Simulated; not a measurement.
# Pb2Cs2I4Br2, r2SCAN: a self-consistent calculation at fixed positions

Program: an electronic-structure code (development build), plane waves with its own PAW datasets. The cell is a slab in vacuum. It was generated, and needn't be a real material.

## Input

Lengths are in Å, energies in eV and positions fractional. Keys for the starting density, mixing and convergence are left out.

```yaml
crystal:
  lattice:
    - [5.276181, 0.0, 0.0]
    - [0.181637, -15.887986, 0.0]
    - [0.0, 0.0, 20.55876846]
  atoms:
    - { symbol: Pb, position: [0.498975, 0.999869, 0.57884555] }
    - { symbol: Pb, position: [0.549686, 0.503889, 0.57976908] }
    - { symbol: Cs, position: [0.461407, 0.258107, 0.41344889] }
    - { symbol: Cs, position: [0.573209, 0.752851, 0.47470677] }
    - { symbol: I, position: [0.998222, 0.142058, 0.58655111] }
    - { symbol: I, position: [0.95859, 0.612941, 0.57889372] }
    - { symbol: I, position: [0.988732, 0.868305, 0.579482] }
    - { symbol: I, position: [0.038012, 0.346677, 0.58316395] }
    - { symbol: Br, position: [0.518368, 0.005898, 0.44084352] }
    - { symbol: Br, position: [0.474104, 0.503467, 0.44475154] }
kpoints:
  mp_grid: { grid: [4, 2, 1], shift: [0.0, 0.0, 0.0] }
magnetization:
  spin_polarized: false
scf:
  occupations: { method: fermi_dirac }
  lower_state_search: "off"
hamiltonian:
  pseudopotentials: { kind: paw }
  xc: r2scan
efield:
  axis: 3
  dipole_correction: true
  amplitude: 0.194
basis:
  ecutwfc: 500
```

## Result

- Free energy: -70920.6510 eV per cell, -7092.0651 eV per atom (its zero depends on the PAW datasets)
- Energy extrapolated to zero smearing: -70920.6502 eV per cell
- Valence electrons: 128
- k-points at the start of the run: 6
- Spin: not polarised

Electrons near each atom are the smooth valence density's integral over a sphere (radii in Å: Pb 1.40, Cs 1.40, I 1.40, Br 1.40). The spheres may overlap, only waves up to 11 Å⁻¹ are summed, and the values aren't ionic charges.

| Atom | Electrons |
|---|---|
| Pb 1 | 11.75 |
| Pb 2 | 11.84 |
| Cs 3 | 6.65 |
| Cs 4 | 6.67 |
| I 5 | 15.06 |
| I 6 | 15.15 |
| I 7 | 15.10 |
| I 8 | 15.06 |
| Br 9 | 6.06 |
| Br 10 | 6.07 |

Long-wave Fourier components of the smooth valence density, as its integral over the cell times exp(-iG·r), in electrons:

| h k l | d, Å | Re | Im |
|---|---|---|---|
| 0 0 1 | 20.559 | -112 | 35.6 |
| 0 1 0 | 15.888 | -0.68 | -3.28 |
| 0 1 1 | 12.571 | 0.24 | 1.37 |
| 0 1 -1 | 12.571 | 1.23 | 1.35 |
| 0 0 2 | 10.279 | 68.9 | -59.2 |
| 0 1 2 | 8.630 | -0.08 | 3.47 |
| 0 1 -2 | 8.630 | -1.60 | 3.29 |
| 0 2 0 | 7.944 | 15.3 | -0.73 |
| 0 2 1 | 7.410 | -12.7 | 8.25 |
| 0 2 -1 | 7.410 | -14.4 | -7.20 |
| 0 0 3 | 6.853 | -15.1 | 63.9 |
| 0 1 3 | 6.293 | 0.16 | -8.83 |
| 0 1 -3 | 6.293 | 1.57 | -8.18 |
| 0 2 2 | 6.286 | 7.47 | -12.7 |

This state isn't known to be the ground state.
